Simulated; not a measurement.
# BrAg2Si2, PBE: a self-consistent calculation at fixed positions

Program: an electronic-structure code (development build), plane waves with its own PAW datasets. The cell is a known structure type with other elements put in, then strained and with its atoms displaced. It was generated, and needn't be a real material.

## Input

Lengths are in Å, energies in eV and positions fractional. Keys for the starting density, mixing and convergence are left out.

```yaml
crystal:
  lattice:
    - [-0.033362, 4.283218, 0.016567]
    - [3.980496, -0.033362, -0.066273]
    - [2.057132, 2.104038, -5.298196]
  atoms:
    - { symbol: Br, position: [0.999002, 0.012576, 0.996988] }
    - { symbol: Ag, position: [0.750499, 0.254608, 0.490719] }
    - { symbol: Ag, position: [0.258882, 0.746912, 0.482125] }
    - { symbol: Si, position: [0.371474, 0.383438, 0.240225] }
    - { symbol: Si, position: [0.616359, 0.610096, 0.750311] }
kpoints:
  mp_grid: { grid: [5, 5, 4], shift: [0.5, 0.5, 0.0] }
magnetization:
  spin_polarized: false
scf:
  occupations: { method: gaussian, width: 0.0425 }
  lower_state_search: "off"
hamiltonian:
  pseudopotentials: { kind: paw }
  xc: pbe
basis:
  ecutwfc: 420
```

## Result

- Free energy: -19233.2410 eV per cell, -3846.6482 eV per atom (its zero depends on the PAW datasets)
- Energy extrapolated to zero smearing: -19233.2398 eV per cell
- Valence electrons: 53
- k-points at the start of the run: 51
- Spin: not polarised

Electrons near each atom are the smooth valence density's integral over a sphere (radii in Å: Br 1.40, Ag 1.40, Si 1.40). The spheres may overlap, only waves up to 11 Å⁻¹ are summed, and the values aren't ionic charges.

| Atom | Electrons |
|---|---|
| Br 1 | 6.00 |
| Ag 2 | 18.38 |
| Ag 3 | 18.40 |
| Si 4 | 3.46 |
| Si 5 | 3.34 |

Long-wave Fourier components of the smooth valence density, as its integral over the cell times exp(-iG·r), in electrons:

| h k l | d, Å | Re | Im |
|---|---|---|---|
| 0 0 1 | 5.271 | -27.3 | -2.69 |
| 1 0 0 | 3.978 | 0.71 | -0.06 |
| 1 0 1 | 3.958 | 1.48 | -0.07 |
| 0 1 1 | 3.763 | 3.14 | -0.22 |
| 0 1 0 | 3.683 | 0.70 | -0.36 |
| 1 -1 0 | 2.938 | -20.0 | 0.89 |
| 1 1 1 | 2.892 | -19.9 | -1.22 |
| 1 0 -1 | 2.727 | 4.61 | -0.17 |
| 1 0 2 | 2.707 | 3.94 | 0.30 |
| 0 1 2 | 2.677 | 1.38 | -0.31 |
| 0 0 2 | 2.636 | 23.2 | 3.86 |
| 1 -1 -1 | 2.599 | 24.2 | -2.31 |
| 0 1 -1 | 2.592 | 2.72 | -0.21 |
| 1 1 2 | 2.555 | 23.7 | 2.90 |

This state isn't known to be the ground state.
